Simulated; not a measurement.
# Pd2HgGeSe4, r2SCAN: a self-consistent calculation at fixed positions

Program: an electronic-structure code (development build), plane waves with its own PAW datasets. The cell is a known structure type with other elements put in, at an estimated volume. It was generated, and needn't be a real material.

## Input

Lengths are in Å, energies in eV and positions fractional. Keys for the starting density, mixing and convergence are left out.

```yaml
crystal:
  lattice:
    - [-3.76996357, 3.76996357, 3.18861905]
    - [3.76996357, -3.76996357, 3.18861905]
    - [3.76996357, 3.76996357, -3.18861905]
  atoms:
    - { symbol: Pd, position: [0.5, 0.0, 0.5] }
    - { symbol: Pd, position: [0.0, 0.5, 0.5] }
    - { symbol: Hg, position: [0.5, 0.5, 0.0] }
    - { symbol: Ge, position: [0.0, 0.0, 0.0] }
    - { symbol: Se, position: [0.40113, 0.40113, 0.35148] }
    - { symbol: Se, position: [0.59887, 0.95035, 0.0] }
    - { symbol: Se, position: [0.04965, 0.04965, 0.64852] }
    - { symbol: Se, position: [0.95035, 0.59887, 0.0] }
kpoints:
  mp_grid: { grid: [4, 4, 4], shift: [0.5, 0.5, 0.5] }
magnetization:
  spin_polarized: false
scf:
  occupations: { method: fermi_dirac }
  lower_state_search: "off"
hamiltonian:
  pseudopotentials: { kind: paw }
  xc: r2scan
basis:
  ecutwfc: 500
```

## Result

- Free energy: -54013.3792 eV per cell, -6751.6724 eV per atom (its zero depends on the PAW datasets)
- Energy extrapolated to zero smearing: -54013.2781 eV per cell
- Valence electrons: 134
- k-points at the start of the run: 11
- Spin: not polarised

Electrons near each atom are the smooth valence density's integral over a sphere (radii in Å: Pd 1.40, Hg 1.40, Ge 1.40, Se 1.40). The spheres may overlap, only waves up to 11 Å⁻¹ are summed, and the values aren't ionic charges.

| Atom | Electrons |
|---|---|
| Pd 1 | 16.91 |
| Pd 2 | 16.91 |
| Hg 3 | 18.78 |
| Ge 4 | 13.18 |
| Se 5 | 15.00 |
| Se 6 | 15.00 |
| Se 7 | 15.00 |
| Se 8 | 15.00 |

Long-wave Fourier components of the smooth valence density, as its integral over the cell times exp(-iG·r), in electrons:

| h k l | d, Å | Re | Im |
|---|---|---|---|
| 1 -1 0 | 5.332 | 9.18 | 0.00 |
| 0 0 1 | 5.332 | 9.18 | 0.00 |
| 1 0 0 | 4.869 | -0.94 | 0.00 |
| 1 0 -1 | 4.869 | -0.94 | 0.00 |
| 0 1 0 | 4.869 | -0.94 | 0.00 |
| 0 1 -1 | 4.869 | -0.94 | 0.00 |
| 1 -1 1 | 3.770 | 23.1 | 0.00 |
| 1 -1 -1 | 3.770 | 23.1 | 0.00 |
| 1 1 -1 | 3.189 | 4.40 | 0.00 |
| 0 1 -2 | 2.981 | -4.65 | 30.7 |
| 1 0 1 | 2.981 | -4.65 | 30.7 |
| 1 0 -2 | 2.981 | -4.65 | 30.7 |
| 1 -2 1 | 2.981 | -4.65 | 30.7 |
| 2 -1 0 | 2.981 | -4.65 | -30.7 |

This state isn't known to be the ground state.
